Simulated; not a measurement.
# Ga4La4Rh4, PBE: a self-consistent calculation at fixed positions

Program: an electronic-structure code (development build), plane waves with its own PAW datasets. The cell is a known structure type with other elements put in, then strained and with its atoms displaced. It was generated, and needn't be a real material.

## Input

Lengths are in Å, energies in eV and positions fractional. Keys for the starting density, mixing and convergence are left out.

```yaml
crystal:
  lattice:
    - [7.109679, -0.003192, -0.024418]
    - [-0.001879, 4.208985, -0.003476]
    - [-0.027993, -0.00677, 8.252422]
  atoms:
    - { symbol: Ga, position: [0.755401, 0.277799, 0.640502] }
    - { symbol: Ga, position: [0.745592, 0.721536, 0.144167] }
    - { symbol: Ga, position: [0.270558, 0.249366, 0.869572] }
    - { symbol: Ga, position: [0.227607, 0.783141, 0.38213] }
    - { symbol: La, position: [0.005307, 0.222096, 0.167395] }
    - { symbol: La, position: [0.471236, 0.781014, 0.685543] }
    - { symbol: La, position: [0.530705, 0.23857, 0.33972] }
    - { symbol: La, position: [0.958811, 0.792512, 0.826581] }
    - { symbol: Rh, position: [0.121562, 0.226267, 0.538474] }
    - { symbol: Rh, position: [0.328755, 0.720407, 0.049683] }
    - { symbol: Rh, position: [0.635735, 0.228596, 0.940806] }
    - { symbol: Rh, position: [0.842767, 0.731199, 0.430898] }
kpoints:
  mp_grid: { grid: [3, 4, 2], shift: [0.5, 0.5, 0.5] }
magnetization:
  spin_polarized: false
scf:
  occupations: { method: fermi_dirac }
  lower_state_search: "off"
hamiltonian:
  pseudopotentials: { kind: paw }
  xc: pbe
basis:
  ecutwfc: 420
```

## Result

- Free energy: -65750.0428 eV per cell, -5479.1702 eV per atom (its zero depends on the PAW datasets)
- Energy extrapolated to zero smearing: -65749.8805 eV per cell
- Valence electrons: 164
- k-points at the start of the run: 12
- Spin: not polarised

Electrons near each atom are the smooth valence density's integral over a sphere (radii in Å: Ga 1.40, La 1.40, Rh 1.40). The spheres may overlap, only waves up to 11 Å⁻¹ are summed, and the values aren't ionic charges.

| Atom | Electrons |
|---|---|
| Ga 1 | 12.28 |
| Ga 2 | 12.31 |
| Ga 3 | 12.26 |
| Ga 4 | 12.27 |
| La 5 | 8.37 |
| La 6 | 8.36 |
| La 7 | 8.33 |
| La 8 | 8.35 |
| Rh 9 | 16.16 |
| Rh 10 | 16.15 |
| Rh 11 | 16.17 |
| Rh 12 | 16.22 |

Long-wave Fourier components of the smooth valence density, as its integral over the cell times exp(-iG·r), in electrons:

| h k l | d, Å | Re | Im |
|---|---|---|---|
| 0 0 1 | 8.252 | -0.52 | -0.62 |
| 1 0 0 | 7.110 | 2.41 | 2.58 |
| 1 0 -1 | 5.405 | -22.4 | 2.25 |
| 1 0 1 | 5.368 | -20.4 | -6.82 |
| 0 1 0 | 4.209 | 2.73 | -0.52 |
| 0 0 2 | 4.126 | 22.8 | 6.48 |
| 0 1 -1 | 3.752 | -29.2 | -2.41 |
| 0 1 1 | 3.747 | 25.0 | 1.99 |
| 1 -1 0 | 3.623 | 0.24 | -6.71 |
| 1 1 0 | 3.620 | 3.16 | -2.58 |
| 1 0 -2 | 3.579 | -9.96 | -5.57 |
| 1 0 2 | 3.558 | 13.9 | -10.1 |
| 2 0 0 | 3.555 | -32.3 | -0.87 |
| 1 1 -1 | 3.321 | 9.50 | 7.61 |

This state isn't known to be the ground state.
